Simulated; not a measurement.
# ErCd3, PBEsol: a self-consistent calculation at fixed positions

Program: an electronic-structure code (development build), plane waves with its own PAW datasets. The cell is a known structure type with other elements put in, at an estimated volume. It was generated, and needn't be a real material.

## Input

Lengths are in Å, energies in eV and positions fractional. Keys for the starting density, mixing and convergence are left out.

```yaml
crystal:
  lattice:
    - [4.493424, 0.0, 0.0]
    - [0.0, 4.493424, 0.0]
    - [0.0, 0.0, 4.493424]
  atoms:
    - { symbol: Er, position: [0.0, 0.0, 0.0] }
    - { symbol: Cd, position: [0.0, 0.5, 0.5] }
    - { symbol: Cd, position: [0.5, 0.0, 0.5] }
    - { symbol: Cd, position: [0.5, 0.5, 0.0] }
kpoints:
  mp_grid: { grid: [4, 4, 4], shift: [0.5, 0.5, 0.5] }
magnetization:
  spin_polarized: false
scf:
  occupations: { method: fermi_dirac }
  lower_state_search: "off"
hamiltonian:
  pseudopotentials: { kind: paw }
  xc: pbesol
basis:
  ecutwfc: 420
```

## Result

- Free energy: -36525.6826 eV per cell, -9131.4206 eV per atom (its zero depends on the PAW datasets)
- Energy extrapolated to zero smearing: -36525.3724 eV per cell
- Valence electrons: 82
- k-points at the start of the run: 4
- Spin: not polarised

Electrons near each atom are the smooth valence density's integral over a sphere (radii in Å: Er 1.40, Cd 1.40). The spheres may overlap, only waves up to 11 Å⁻¹ are summed, and the values aren't ionic charges.

| Atom | Electrons |
|---|---|
| Er 1 | 20.01 |
| Cd 2 | 18.80 |
| Cd 3 | 18.80 |
| Cd 4 | 18.80 |

Long-wave Fourier components of the smooth valence density, as the integral over the cell of the density times exp(-iG·r), in electrons:

| h k l | d, Å | Re | Im |
|---|---|---|---|
| 0 0 1 | 4.493 | 1.28 | 0.00 |
| 0 1 0 | 4.493 | 1.28 | 0.00 |
| 1 0 0 | 4.493 | 1.28 | 0.00 |
| 0 1 1 | 3.177 | 1.07 | 0.00 |
| 0 1 -1 | 3.177 | 1.07 | 0.00 |
| 1 0 1 | 3.177 | 1.07 | 0.00 |
| 1 0 -1 | 3.177 | 1.07 | 0.00 |
| 1 1 0 | 3.177 | 1.07 | 0.00 |
| 1 -1 0 | 3.177 | 1.07 | 0.00 |
| 1 1 1 | 2.594 | 49.2 | 0.00 |
| 1 1 -1 | 2.594 | 49.2 | 0.00 |
| 1 -1 1 | 2.594 | 49.2 | 0.00 |
| 1 -1 -1 | 2.594 | 49.2 | 0.00 |
| 0 0 2 | 2.247 | 43.2 | 0.00 |

This state isn't known to be the ground state. Spin polarisation was switched off, and a magnetic state may lie much lower.
